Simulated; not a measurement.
# Ag16Hg8S16, r2SCAN: a self-consistent calculation at fixed positions

Program: an electronic-structure code (development build), plane waves with its own PAW datasets. The cell is a slab in vacuum. It was generated, and needn't be a real material.

## Input

Lengths are in Å, energies in eV and positions fractional. Keys for the starting density, mixing and convergence are left out.

```yaml
crystal:
  lattice:
    - [8.886504, 0.0, 0.0]
    - [-0.748506, 6.655503, 0.0]
    - [0.0, 0.0, 30.15050037]
  atoms:
    - { symbol: Ag, position: [0.310755, 0.2888, 0.36928902] }
    - { symbol: Ag, position: [0.487418, 0.145333, 0.48441291] }
    - { symbol: Ag, position: [0.677112, 0.01125, 0.5984942] }
    - { symbol: Ag, position: [0.86157, 0.860996, 0.71275204] }
    - { symbol: Ag, position: [0.666798, 0.079356, 0.28191904] }
    - { symbol: Ag, position: [0.852907, 0.935386, 0.39791277] }
    - { symbol: Ag, position: [0.032712, 0.806641, 0.51073552] }
    - { symbol: Ag, position: [0.217918, 0.659573, 0.62682321] }
    - { symbol: Ag, position: [0.011111, 0.470517, 0.3734473] }
    - { symbol: Ag, position: [0.203196, 0.33002, 0.48817112] }
    - { symbol: Ag, position: [0.374589, 0.179198, 0.6032056] }
    - { symbol: Ag, position: [0.563911, 0.051453, 0.71808096] }
    - { symbol: Ag, position: [0.469599, 0.81334, 0.34704362] }
    - { symbol: Ag, position: [0.653068, 0.676626, 0.4604748] }
    - { symbol: Ag, position: [0.838482, 0.538961, 0.57674434] }
    - { symbol: Ag, position: [0.021297, 0.39856, 0.69012703] }
    - { symbol: Hg, position: [0.072709, 0.951132, 0.31354026] }
    - { symbol: Hg, position: [0.252271, 0.809675, 0.42857853] }
    - { symbol: Hg, position: [0.443826, 0.668671, 0.54310308] }
    - { symbol: Hg, position: [0.623906, 0.527629, 0.65849747] }
    - { symbol: Hg, position: [0.663556, 0.376906, 0.37204858] }
    - { symbol: Hg, position: [0.846619, 0.237263, 0.48512667] }
    - { symbol: Hg, position: [0.033925, 0.099284, 0.60021798] }
    - { symbol: Hg, position: [0.208334, 0.964681, 0.71479632] }
    - { symbol: S, position: [0.412372, 0.210291, 0.2947227] }
    - { symbol: S, position: [0.594594, 0.066846, 0.41096724] }
    - { symbol: S, position: [0.776523, 0.917524, 0.52380514] }
    - { symbol: S, position: [0.964845, 0.786589, 0.63943896] }
    - { symbol: S, position: [0.931889, 0.231825, 0.30629283] }
    - { symbol: S, position: [0.107571, 0.08689, 0.42106818] }
    - { symbol: S, position: [0.29455, 0.947843, 0.53520781] }
    - { symbol: S, position: [0.477711, 0.802609, 0.64923] }
    - { symbol: S, position: [0.724251, 0.686534, 0.33283593] }
    - { symbol: S, position: [0.912421, 0.555371, 0.44931307] }
    - { symbol: S, position: [0.097156, 0.40894, 0.5635747] }
    - { symbol: S, position: [0.281762, 0.269009, 0.67842733] }
    - { symbol: S, position: [0.213982, 0.682562, 0.3251316] }
    - { symbol: S, position: [0.391629, 0.529186, 0.43648592] }
    - { symbol: S, position: [0.574834, 0.386182, 0.55230235] }
    - { symbol: S, position: [0.766464, 0.257037, 0.6671421] }
kpoints:
  mp_grid: { grid: [2, 3, 1], shift: [0.5, 0.0, 0.0] }
magnetization:
  spin_polarized: false
scf:
  occupations: { method: fermi_dirac }
  lower_state_search: "off"
hamiltonian:
  pseudopotentials: { kind: paw }
  xc: r2scan
efield:
  axis: 3
  dipole_correction: true
basis:
  ecutwfc: 500
```

## Result

- Free energy: -246777.9280 eV per cell, -6169.4482 eV per atom (its zero depends on the PAW datasets)
- Energy extrapolated to zero smearing: -246777.7191 eV per cell
- Valence electrons: 560
- k-points at the start of the run: 3
- Spin: not polarised

Electrons near each atom are the smooth valence density's integral over a sphere (radii in Å: Ag 1.40, Hg 1.40, S 1.32). The spheres may overlap, only waves up to 11 Å⁻¹ are summed, and the values aren't ionic charges.

| Atom | Electrons |
|---|---|
| Ag 1 | 17.98 |
| Ag 2 | 18.02 |
| Ag 3 | 17.98 |
| Ag 4 | 17.90 |
| Ag 5 | 17.88 |
| Ag 6 | 18.00 |
| Ag 7 | 18.03 |
| Ag 8 | 18.01 |
| Ag 9 | 17.97 |
| Ag 10 | 18.01 |
| Ag 11 | 18.01 |
| Ag 12 | 17.85 |
| Ag 13 | 18.00 |
| Ag 14 | 18.01 |
| Ag 15 | 17.99 |
| Ag 16 | 17.95 |
| Hg 17 | 18.65 |
| Hg 18 | 18.65 |
| Hg 19 | 18.65 |
| Hg 20 | 18.66 |
| Hg 21 | 18.63 |
| Hg 22 | 18.60 |
| Hg 23 | 18.64 |
| Hg 24 | 18.60 |
| S 25 | 5.08 |
| S 26 | 5.35 |
| S 27 | 5.35 |
| S 28 | 5.37 |
| S 29 | 5.25 |
| S 30 | 5.37 |
| S 31 | 5.36 |
| S 32 | 5.34 |
| S 33 | 5.25 |
| S 34 | 5.36 |
| S 35 | 5.37 |
| S 36 | 5.35 |
| S 37 | 5.32 |
| S 38 | 5.38 |
| S 39 | 5.37 |
| S 40 | 5.37 |

Long-wave Fourier components of the smooth valence density, as its integral over the cell times exp(-iG·r), in electrons:

| h k l | d, Å | Re | Im |
|---|---|---|---|
| 0 0 1 | 30.151 | -383 | 24.2 |
| 0 0 2 | 15.075 | 48.5 | -6.21 |
| 0 0 3 | 10.050 | 111 | -24.6 |
| 1 0 0 | 8.831 | 4.43 | 7.70 |
| 1 0 1 | 8.475 | 1.91 | 9.59 |
| 1 0 -1 | 8.475 | -5.50 | -10.0 |
| 1 0 2 | 7.620 | -3.22 | -13.0 |
| 1 0 -2 | 7.620 | -4.52 | -4.05 |
| 0 0 4 | 7.538 | -42.0 | 15.8 |
| 0 1 0 | 6.655 | 47.1 | -4.35 |
| 1 0 3 | 6.634 | 1.92 | -5.85 |
| 1 0 -3 | 6.634 | 9.74 | 9.27 |
| 0 1 1 | 6.499 | -16.1 | 1.75 |
| 0 1 -1 | 6.499 | 0.81 | -1.01 |

This state isn't known to be the ground state.
